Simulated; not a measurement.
# O6BaSrB2Ca, PBE: a self-consistent calculation at fixed positions

Program: an electronic-structure code (development build), plane waves with its own PAW datasets. The cell is a crystal's, with a point defect. It was generated, and needn't be a real material.

## Input

Lengths are in Å, energies in eV and positions fractional. Keys for the starting density, mixing and convergence are left out.

```yaml
crystal:
  lattice:
    - [0.07184, 5.282474, -0.034105]
    - [4.697654, -2.577517, 0.033593]
    - [-1.519412, 2.656868, -5.724715]
  atoms:
    - { symbol: O, position: [0.2941, 0.390378, 0.823695] }
    - { symbol: O, position: [0.722197, 0.629045, 0.18183] }
    - { symbol: Ba, position: [0.226541, 0.725987, 0.308348] }
    - { symbol: Sr, position: [0.786492, 0.26108, 0.682411] }
    - { symbol: O, position: [0.280629, 0.760074, 0.742052] }
    - { symbol: O, position: [0.266002, 0.234721, 0.273514] }
    - { symbol: O, position: [0.698073, 0.235365, 0.267624] }
    - { symbol: O, position: [0.744629, 0.764616, 0.72651] }
    - { symbol: B, position: [0.434991, 0.618253, 0.744728] }
    - { symbol: B, position: [0.571021, 0.374124, 0.246216] }
    - { symbol: Ca, position: [0.008702, 0.99646, 0.004313] }
kpoints:
  mp_grid: { grid: [4, 4, 3], shift: [0.0, 0.0, 0.0] }
magnetization:
  spin_polarized: false
scf:
  occupations: { method: fermi_dirac, width: 0.0213 }
  lower_state_search: "off"
hamiltonian:
  pseudopotentials: { kind: paw }
  xc: pbe
basis:
  ecutwfc: 420
```

## Result

- Free energy: -15042.6187 eV per cell, -1367.5108 eV per atom (its zero depends on the PAW datasets)
- Energy extrapolated to zero smearing: -15042.6187 eV per cell
- Valence electrons: 72
- k-points at the start of the run: 26
- Spin: not polarised

Electrons near each atom are the smooth valence density's integral over a sphere (radii in Å: O 0.95, Ba 1.40, Sr 1.40, B 1.15, Ca 1.40). The spheres may overlap, only waves up to 11 Å⁻¹ are summed, and the values aren't ionic charges.

| Atom | Electrons |
|---|---|
| O 1 | 5.95 |
| O 2 | 5.89 |
| Ba 3 | 7.44 |
| Sr 4 | 7.99 |
| O 5 | 5.91 |
| O 6 | 5.89 |
| O 7 | 5.97 |
| O 8 | 5.83 |
| B 9 | 5.74 |
| B 10 | 5.88 |
| Ca 11 | 8.84 |

Long-wave Fourier components of the smooth valence density, as its integral over the cell times exp(-iG·r), in electrons:

| h k l | d, Å | Re | Im |
|---|---|---|---|
| 0 0 1 | 5.702 | 4.77 | 0.03 |
| 0 1 0 | 4.561 | -2.81 | -0.13 |
| 1 0 0 | 4.488 | 0.47 | 0.23 |
| 1 -1 1 | 4.418 | 1.73 | -1.48 |
| 0 1 -1 | 4.140 | 10.1 | 1.54 |
| 1 0 1 | 4.116 | 5.40 | -0.44 |
| 1 -1 0 | 4.005 | 5.64 | -0.44 |
| 0 1 1 | 3.173 | -3.63 | 0.69 |
| 1 -1 2 | 3.136 | 3.52 | 0.25 |
| 1 0 -1 | 3.135 | 3.39 | -2.10 |
| 0 0 2 | 2.851 | -24.9 | -0.87 |
| 1 0 2 | 2.774 | 23.1 | -2.25 |
| 0 1 -2 | 2.772 | 6.49 | 0.97 |
| 1 1 0 | 2.741 | 8.98 | 0.88 |

This state isn't known to be the ground state.
